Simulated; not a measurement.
# Se4Mo2, a composed functional: a self-consistent calculation at fixed positions

Program: an electronic-structure code (development build), plane waves with its own PAW datasets. The cell is disordered. It was generated, and needn't be a real material.

## Input

Lengths are in Å, energies in eV and positions fractional. Keys for the starting density, mixing and convergence are left out.

```yaml
crystal:
  lattice:
    - [4.73774, 0.342323, -0.06844]
    - [-0.427979, 5.452007, -0.653198]
    - [-0.382163, 0.412511, 4.98047]
  atoms:
    - { symbol: Se, position: [0.157107, 0.641255, 0.429907] }
    - { symbol: Se, position: [0.641266, 0.487425, 0.680658] }
    - { symbol: Se, position: [0.643185, 0.377963, 0.181294] }
    - { symbol: Se, position: [0.124735, 0.393475, 0.959206] }
    - { symbol: Mo, position: [0.220121, 0.141508, 0.46253] }
    - { symbol: Mo, position: [0.751937, 0.984776, 0.820757] }
kpoints:
  mp_grid: { grid: [4, 3, 4], shift: [0.5, 0.5, 0.5] }
magnetization:
  spin_polarized: false
scf:
  occupations: { method: fermi_dirac }
  lower_state_search: "off"
hamiltonian:
  pseudopotentials: { kind: paw }
  xc:
    exchange: { pbe: { weight: 1.0, kappa: 1.124, mu: 0.1961 } }
    correlation: pbe
basis:
  ecutwfc: 420
```

## Result

- Free energy: -31718.9895 eV per cell, -5286.4983 eV per atom (its zero depends on the PAW datasets)
- Energy extrapolated to zero smearing: -31718.8594 eV per cell
- Valence electrons: 92
- k-points at the start of the run: 24
- Spin: not polarised

Electrons near each atom are the smooth valence density's integral over a sphere (radii in Å: Se 1.40, Mo 1.40). The spheres may overlap, only waves up to 11 Å⁻¹ are summed, and the values aren't ionic charges.

| Atom | Electrons |
|---|---|
| Se 1 | 15.00 |
| Se 2 | 15.11 |
| Se 3 | 15.11 |
| Se 4 | 15.08 |
| Mo 5 | 12.26 |
| Mo 6 | 12.16 |

Long-wave Fourier components of the smooth valence density, as its integral over the cell times exp(-iG·r), in electrons:

| h k l | d, Å | Re | Im |
|---|---|---|---|
| 0 1 0 | 5.505 | -25.1 | -16.5 |
| 0 0 1 | 4.992 | -5.26 | 5.00 |
| 1 0 0 | 4.734 | 2.21 | 0.38 |
| 0 1 -1 | 3.756 | 0.63 | -16.6 |
| 0 1 1 | 3.642 | -5.74 | -6.83 |
| 1 -1 0 | 3.602 | 1.12 | -4.01 |
| 1 0 -1 | 3.590 | 12.8 | 14.3 |
| 1 1 0 | 3.577 | 5.31 | 4.68 |
| 1 0 1 | 3.298 | -10.6 | 11.4 |
| 1 1 -1 | 3.030 | -9.08 | 10.0 |
| 1 -1 -1 | 2.984 | 10.9 | 5.45 |
| 1 -1 1 | 2.861 | -11.7 | 24.5 |
| 1 1 1 | 2.798 | -5.36 | -3.14 |
| 0 2 0 | 2.752 | 16.1 | 6.03 |

This state isn't known to be the ground state.
